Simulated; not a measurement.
# F6FeNb, PBE: a self-consistent calculation at fixed positions

Program: an electronic-structure code (development build), plane waves with its own PAW datasets. The cell is disordered. It was generated, and needn't be a real material.

## Input

Lengths are in Å, energies in eV and positions fractional. Keys for the starting density, mixing and convergence are left out.

```yaml
crystal:
  lattice:
    - [6.242116, -1.221008, 1.089222]
    - [-0.048171, 5.145879, -0.171569]
    - [0.488573, -0.353957, 4.211573]
  atoms:
    - { symbol: F, position: [0.375259, 0.971436, 0.068767] }
    - { symbol: F, position: [0.02449, 0.00607, 0.770195] }
    - { symbol: F, position: [0.517076, 0.552651, 0.755166] }
    - { symbol: F, position: [0.495793, 0.433964, 0.240799] }
    - { symbol: F, position: [0.166744, 0.231902, 0.109153] }
    - { symbol: F, position: [0.891567, 0.585151, 0.280315] }
    - { symbol: Fe, position: [0.124584, 0.523571, 0.66876] }
    - { symbol: Nb, position: [0.695854, 0.049504, 0.438031] }
kpoints:
  mp_grid: { grid: [3, 4, 5], shift: [0.5, 0.5, 0.5] }
magnetization:
  spin_polarized: false
scf:
  occupations: { method: fermi_dirac }
  lower_state_search: "off"
hamiltonian:
  pseudopotentials: { kind: paw }
  xc: pbe
basis:
  ecutwfc: 420
```

## Result

- Free energy: -13866.8830 eV per cell, -1733.3604 eV per atom (its zero depends on the PAW datasets)
- Energy extrapolated to zero smearing: -13866.5081 eV per cell
- Valence electrons: 71
- k-points at the start of the run: 30
- Spin: not polarised

Electrons near each atom are the smooth valence density's integral over a sphere (radii in Å: F 0.96, Fe 1.40, Nb 1.40). The spheres may overlap, only waves up to 11 Å⁻¹ are summed, and the values aren't ionic charges.

| Atom | Electrons |
|---|---|
| F 1 | 6.49 |
| F 2 | 6.53 |
| F 3 | 6.49 |
| F 4 | 6.48 |
| F 5 | 6.49 |
| F 6 | 6.54 |
| Fe 7 | 14.44 |
| Nb 8 | 10.34 |

Long-wave Fourier components of the smooth valence density, as its integral over the cell times exp(-iG·r), in electrons:

| h k l | d, Å | Re | Im |
|---|---|---|---|
| 1 0 0 | 6.069 | 3.75 | -7.07 |
| 0 1 0 | 5.032 | -8.53 | -3.59 |
| 1 -1 0 | 4.265 | 0.77 | 5.99 |
| 0 0 1 | 4.059 | -3.50 | 1.53 |
| 1 0 1 | 3.913 | 5.22 | -1.51 |
| 1 1 0 | 3.573 | -4.98 | 7.07 |
| 1 -1 1 | 3.388 | -1.94 | -9.23 |
| 0 1 -1 | 3.258 | 12.7 | 2.32 |
| 0 1 1 | 3.069 | -0.21 | -7.74 |
| 2 0 0 | 3.034 | 9.42 | -11.9 |
| 1 0 -1 | 3.010 | -12.1 | -18.7 |
| 1 1 1 | 2.857 | -4.98 | -7.73 |
| 2 0 1 | 2.838 | 18.7 | 16.3 |
| 2 -1 0 | 2.832 | -3.20 | 2.51 |

This state isn't known to be the ground state.
